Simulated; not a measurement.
# NdBi2O4Br, a composed functional: a self-consistent calculation at fixed positions

Program: an electronic-structure code (development build), plane waves with its own PAW datasets. The cell is disordered. It was generated, and needn't be a real material.

## Input

Lengths are in Å, energies in eV and positions fractional. Keys for the starting density, mixing and convergence are left out.

```yaml
crystal:
  lattice:
    - [5.862184, 0.355879, -0.97036]
    - [0.444312, 4.566509, -0.282194]
    - [0.363248, -0.354909, 5.741796]
  atoms:
    - { symbol: Nd, position: [0.807934, 0.064948, 0.089338] }
    - { symbol: Bi, position: [0.346088, 0.650213, 0.914914] }
    - { symbol: Bi, position: [0.34699, 0.340372, 0.413615] }
    - { symbol: O, position: [0.942867, 0.579427, 0.356466] }
    - { symbol: O, position: [0.795789, 0.911585, 0.578493] }
    - { symbol: O, position: [0.610834, 0.640214, 0.284969] }
    - { symbol: O, position: [0.113183, 0.971607, 0.502963] }
    - { symbol: Br, position: [0.779303, 0.433206, 0.653472] }
kpoints:
  mp_grid: { grid: [3, 4, 3], shift: [0.5, 0.0, 0.5] }
magnetization:
  spin_polarized: false
scf:
  occupations: { method: fermi_dirac }
  lower_state_search: "off"
hamiltonian:
  pseudopotentials: { kind: paw }
  xc: { exchange: rpbe, correlation: pbe }
basis:
  ecutwfc: 420
```

## Result

- Free energy: -37219.7154 eV per cell, -4652.4644 eV per atom (its zero depends on the PAW datasets)
- Energy extrapolated to zero smearing: -37219.3376 eV per cell
- Valence electrons: 75
- k-points at the start of the run: 19
- Spin: not polarised

Electrons near each atom are the smooth valence density's integral over a sphere (radii in Å: Nd 1.40, Bi 1.40, O 0.95, Br 1.40). The spheres may overlap, only waves up to 11 Å⁻¹ are summed, and the values aren't ionic charges.

| Atom | Electrons |
|---|---|
| Nd 1 | 11.35 |
| Bi 2 | 12.72 |
| Bi 3 | 12.65 |
| O 4 | 5.42 |
| O 5 | 5.34 |
| O 6 | 5.45 |
| O 7 | 5.37 |
| Br 8 | 6.07 |

Long-wave Fourier components of the smooth valence density, as its integral over the cell times exp(-iG·r), in electrons:

| h k l | d, Å | Re | Im |
|---|---|---|---|
| 1 0 0 | 5.849 | -2.38 | 2.61 |
| 0 0 1 | 5.704 | -8.97 | -8.43 |
| 0 1 0 | 4.511 | -6.02 | 4.30 |
| 1 0 -1 | 4.273 | -8.48 | 2.07 |
| 1 0 1 | 3.917 | -1.79 | 1.59 |
| 1 1 0 | 3.873 | 11.0 | 9.33 |
| 0 1 -1 | 3.726 | 6.76 | 4.77 |
| 1 1 -1 | 3.443 | 10.9 | -8.73 |
| 0 1 1 | 3.376 | -1.58 | 7.34 |
| 1 -1 0 | 3.332 | 11.5 | 9.23 |
| 1 1 1 | 3.009 | 15.3 | 5.26 |
| 2 0 0 | 2.925 | -11.4 | 16.0 |
| 1 -1 1 | 2.909 | -14.6 | 9.00 |
| 0 0 2 | 2.852 | 10.3 | 7.41 |

This state isn't known to be the ground state.
